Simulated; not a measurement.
# Ir4Gd2, PBE: a self-consistent calculation at fixed positions

Program: an electronic-structure code (development build), plane waves with its own PAW datasets. The cell is a known structure type with other elements put in, then strained and with its atoms displaced. It was generated, and needn't be a real material.

## Input

Lengths are in Å, energies in eV and positions fractional. Keys for the starting density, mixing and convergence are left out.

```yaml
crystal:
  lattice:
    - [-0.010281, 3.700397, 3.91832]
    - [3.889856, -0.041155, 3.949194]
    - [3.76865, 3.610066, 0.08005]
  atoms:
    - { symbol: Ir, position: [0.68836, 0.639693, 0.613004] }
    - { symbol: Ir, position: [0.175958, 0.675035, 0.587013] }
    - { symbol: Ir, position: [0.635504, 0.626372, 0.1054] }
    - { symbol: Ir, position: [0.595183, 0.136595, 0.655628] }
    - { symbol: Gd, position: [0.965338, 0.948119, 0.065665] }
    - { symbol: Gd, position: [0.296412, 0.204108, 0.225947] }
kpoints:
  mp_grid: { grid: [4, 4, 4], shift: [0.5, 0.0, 0.0] }
magnetization:
  spin_polarized: false
scf:
  occupations: { method: fermi_dirac }
  lower_state_search: "off"
hamiltonian:
  pseudopotentials: { kind: paw }
  xc: pbe
basis:
  ecutwfc: 420
```

## Result

- Free energy: -66394.5711 eV per cell, -11065.7618 eV per atom (its zero depends on the PAW datasets)
- Energy extrapolated to zero smearing: -66393.8046 eV per cell
- Valence electrons: 104
- k-points at the start of the run: 32
- Spin: not polarised

Electrons near each atom are the smooth valence density's integral over a sphere (radii in Å: Ir 1.40, Gd 1.40). The spheres may overlap, only waves up to 11 Å⁻¹ are summed, and the values aren't ionic charges.

| Atom | Electrons |
|---|---|
| Ir 1 | 16.20 |
| Ir 2 | 16.14 |
| Ir 3 | 16.22 |
| Ir 4 | 16.09 |
| Gd 5 | 16.12 |
| Gd 6 | 16.07 |

Long-wave Fourier components of the smooth valence density, as its integral over the cell times exp(-iG·r), in electrons:

| h k l | d, Å | Re | Im |
|---|---|---|---|
| 0 1 0 | 4.458 | 1.91 | 12.6 |
| 1 0 0 | 4.415 | -9.17 | 7.58 |
| 1 1 1 | 4.391 | -7.20 | -3.17 |
| 0 0 1 | 4.273 | -3.57 | -0.77 |
| 1 1 0 | 3.892 | -2.70 | 5.68 |
| 0 1 1 | 3.831 | 1.87 | -6.97 |
| 1 0 1 | 3.674 | -3.62 | -0.09 |
| 1 2 1 | 2.771 | 16.6 | 8.81 |
| 1 -1 0 | 2.700 | 17.2 | -11.7 |
| 1 0 -1 | 2.692 | 16.0 | 7.20 |
| 2 1 1 | 2.690 | 23.2 | 15.0 |
| 0 1 -1 | 2.654 | 14.7 | 1.70 |
| 1 1 2 | 2.606 | 17.6 | -2.04 |
| 2 2 1 | 2.351 | 5.17 | -17.2 |

This state isn't known to be the ground state.
